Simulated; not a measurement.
# WOBr4, r2SCAN: a self-consistent calculation at fixed positions

Program: an electronic-structure code (development build), plane waves with its own PAW datasets. The cell is a known structure type with other elements put in, at an estimated volume. It was generated, and needn't be a real material.

## Input

Lengths are in Å, energies in eV and positions fractional. Keys for the starting density, mixing and convergence are left out.

```yaml
crystal:
  lattice:
    - [0.0, 0.0, 4.238401]
    - [4.498328, -4.498328, 2.119201]
    - [4.498328, 4.498328, -2.119201]
  atoms:
    - { symbol: W, position: [0.0, 0.0, 0.0] }
    - { symbol: O, position: [0.545, 0.0, 0.0] }
    - { symbol: Br, position: [0.3373, 0.8085, 0.3253] }
    - { symbol: Br, position: [0.1458, 0.6747, 0.8085] }
    - { symbol: Br, position: [0.8205, 0.1915, 0.6747] }
    - { symbol: Br, position: [0.012, 0.3253, 0.1915] }
kpoints:
  mp_grid: { grid: [5, 3, 3], shift: [0.5, 0.5, 0.5] }
magnetization:
  spin_polarized: false
scf:
  occupations: { method: fermi_dirac }
  lower_state_search: "off"
hamiltonian:
  pseudopotentials: { kind: paw }
  xc: r2scan
basis:
  ecutwfc: 500
```

## Result

- Free energy: -22139.9706 eV per cell, -3689.9951 eV per atom (its zero depends on the PAW datasets)
- Energy extrapolated to zero smearing: -22139.9702 eV per cell
- Valence electrons: 48
- k-points at the start of the run: 23
- Spin: not polarised

Electrons near each atom are the smooth valence density's integral over a sphere (radii in Å: W 1.40, O 0.95, Br 1.40). The spheres may overlap, only waves up to 11 Å⁻¹ are summed, and the values aren't ionic charges.

| Atom | Electrons |
|---|---|
| W 1 | 12.41 |
| O 2 | 5.60 |
| Br 3 | 6.12 |
| Br 4 | 6.12 |
| Br 5 | 6.12 |
| Br 6 | 6.12 |

Long-wave Fourier components of the smooth valence density, as its integral over the cell times exp(-iG·r), in electrons:

| h k l | d, Å | Re | Im |
|---|---|---|---|
| 0 0 1 | 6.362 | 16.2 | 0.00 |
| 0 1 0 | 6.362 | 16.2 | 0.00 |
| 0 1 1 | 4.498 | 12.0 | 0.00 |
| 0 1 -1 | 4.498 | 12.0 | 0.00 |
| 1 0 0 | 3.834 | 10.2 | -1.87 |
| 1 0 -1 | 3.834 | 10.2 | -1.87 |
| 1 1 0 | 3.834 | 10.2 | -1.87 |
| 1 1 -1 | 3.834 | 10.2 | -1.87 |
| 0 0 2 | 3.181 | 3.68 | 0.00 |
| 0 2 0 | 3.181 | 3.68 | 0.00 |
| 1 0 1 | 2.918 | 1.92 | 1.70 |
| 1 0 -2 | 2.918 | -5.36 | 5.61 |
| 1 1 1 | 2.918 | -5.36 | 5.61 |
| 1 1 -2 | 2.918 | 1.92 | 1.70 |

This state isn't known to be the ground state.
